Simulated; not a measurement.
# Ag4Ca2, PBE0: a self-consistent calculation at fixed positions

Program: an electronic-structure code (development build), plane waves with its own PAW datasets. The cell is strained, with displaced atoms. It was generated, and needn't be a real material.

## Input

Lengths are in Å, energies in eV and positions fractional. Keys for the starting density, mixing and convergence are left out.

```yaml
crystal:
  lattice:
    - [0.004881, 4.863609, 0.122752]
    - [3.773643, -2.321267, 4.056983]
    - [3.520211, 2.328838, -3.826596]
  atoms:
    - { symbol: Ag, position: [0.338882, 0.268173, 0.090681] }
    - { symbol: Ag, position: [0.337304, 0.881577, 0.707943] }
    - { symbol: Ag, position: [0.653034, 0.135154, 0.282736] }
    - { symbol: Ag, position: [0.675297, 0.729917, 0.901877] }
    - { symbol: Ca, position: [0.894182, 0.628558, 0.351096] }
    - { symbol: Ca, position: [0.112285, 0.349089, 0.644262] }
kpoints:
  mp_grid: { grid: [3, 2, 2], shift: [0, 0, 0] }
magnetization:
  spin_polarized: false
scf:
  occupations: { method: fermi_dirac, width: 0.0362 }
hamiltonian:
  pseudopotentials: { kind: paw }
  xc: pbe0
basis:
  ecutwfc: 420
```

## Result

The hybrid ran on the mesh above. Its free energy and density were then corrected to a 4×3×4 mesh, by adding the change that a PBE run showed between the two meshes.

- Free energy: -34008.9130 eV per cell, -5668.1522 eV per atom (its zero depends on the PAW datasets)
- Valence electrons: 96
- k-points at the start of the run: 8
- Spin: not polarised

Electrons near each atom are the smooth valence density's integral over a sphere (radii in Å: Ag 1.40, Ca 1.40). The spheres may overlap, only waves up to 11 Å⁻¹ are summed, and the values aren't ionic charges.

| Atom | Electrons |
|---|---|
| Ag 1 | 18.13 |
| Ag 2 | 18.11 |
| Ag 3 | 18.15 |
| Ag 4 | 18.09 |
| Ca 5 | 8.40 |
| Ca 6 | 8.38 |

Long-wave Fourier components of the smooth valence density, as the integral over the cell of the density times exp(-iG·r), in electrons:

| h k l | d, Å | Re | Im |
|---|---|---|---|
| 0 1 0 | 5.561 | 9.09 | -1.97 |
| 0 0 1 | 5.218 | 10.2 | 0.28 |
| 1 0 0 | 4.250 | -21.0 | -0.07 |
| 1 -1 1 | 4.059 | 18.3 | 1.78 |
| 1 -1 0 | 4.043 | -1.76 | -3.85 |
| 1 0 1 | 4.041 | 1.85 | 2.26 |
| 0 1 -1 | 3.993 | 26.5 | -1.72 |
| 0 1 1 | 3.641 | -30.6 | 1.13 |
| 1 1 0 | 2.959 | -25.3 | 0.11 |
| 1 0 -1 | 2.852 | -25.1 | 0.21 |
| 1 -2 1 | 2.830 | 20.0 | -3.55 |
| 1 1 1 | 2.812 | 21.3 | 0.75 |
| 0 2 0 | 2.780 | -25.7 | -0.47 |
| 1 -2 0 | 2.756 | -20.7 | -1.73 |

This state isn't known to be the ground state.
